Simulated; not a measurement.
# Pd2GdIn, a composed functional: a self-consistent calculation at fixed positions

Program: an electronic-structure code (development build), plane waves with its own PAW datasets. The cell is a known structure type with other elements put in, at an estimated volume. It was generated, and needn't be a real material.

## Input

Lengths are in Å, energies in eV and positions fractional. Keys for the starting density, mixing and convergence are left out.

```yaml
crystal:
  lattice:
    - [0.0, 3.342929, 3.342929]
    - [3.342929, 0.0, 3.342929]
    - [3.342929, 3.342929, 0.0]
  atoms:
    - { symbol: Pd, position: [0.25, 0.25, 0.25], spin: 1.0 }
    - { symbol: Pd, position: [0.75, 0.75, 0.75], spin: 1.0 }
    - { symbol: Gd, position: [0.5, 0.5, 0.5], spin: 7.0 }
    - { symbol: In, position: [0.0, 0.0, 0.0], spin: 0.0 }
kpoints:
  mp_grid: { grid: [3, 3, 3], shift: [0, 0, 0] }
magnetization:
  spin_polarized: true
scf:
  occupations: { method: fermi_dirac }
hamiltonian:
  pseudopotentials: { kind: paw }
  xc:
    exchange: pbe
    correlation: pbe
    exx: { coeff: 0.118, omega: 0.217 }
basis:
  ecutwfc: 420
```

## Result

The hybrid ran on the mesh above. Its free energy and density were then corrected to a 5×5×5 mesh, by adding the change that a PBE run showed between the two meshes.

- Free energy: -28884.3010 eV per cell, -7221.0753 eV per atom (its zero depends on the PAW datasets)
- Valence electrons: 67
- k-points at the start of the run: 4
- Spin: collinear
- Total spin moment of the cell: about 7.3 μB

Electrons near each atom are the smooth valence density's integral over a sphere (radii in Å: Pd 1.40, Gd 1.40, In 1.40). The spheres may overlap, only waves up to 11 Å⁻¹ are summed, and the values aren't ionic charges. The spin moments are the program's own, from other spheres that don't overlap.

| Atom | Electrons | Spin moment, μB |
|---|---|---|
| Pd 1 | 17.39 | 0.03 |
| Pd 2 | 17.39 | 0.03 |
| Gd 3 | 15.83 | 7.05 |
| In 4 | 11.59 | 0.00 |

Long-wave Fourier components of the smooth valence density, as its integral over the cell times exp(-iG·r), in electrons:

| h k l | d, Å | Re | Im |
|---|---|---|---|
| 0 0 1 | 3.860 | -3.37 | 0.00 |
| 0 1 0 | 3.860 | -3.37 | 0.00 |
| 1 0 0 | 3.860 | -3.37 | 0.00 |
| 1 1 1 | 3.860 | -3.37 | 0.00 |
| 0 1 1 | 3.343 | -5.71 | 0.00 |
| 1 0 1 | 3.343 | -5.71 | 0.00 |
| 1 1 0 | 3.343 | -5.71 | 0.00 |
| 0 1 -1 | 2.364 | 32.5 | 0.00 |
| 1 0 -1 | 2.364 | 32.5 | 0.00 |
| 1 1 2 | 2.364 | 32.5 | 0.00 |
| 1 2 1 | 2.364 | 32.5 | 0.00 |
| 1 -1 0 | 2.364 | 32.5 | 0.00 |
| 2 1 1 | 2.364 | 32.5 | 0.00 |
| 0 1 2 | 2.016 | -1.78 | 0.00 |

This state isn't known to be the ground state.
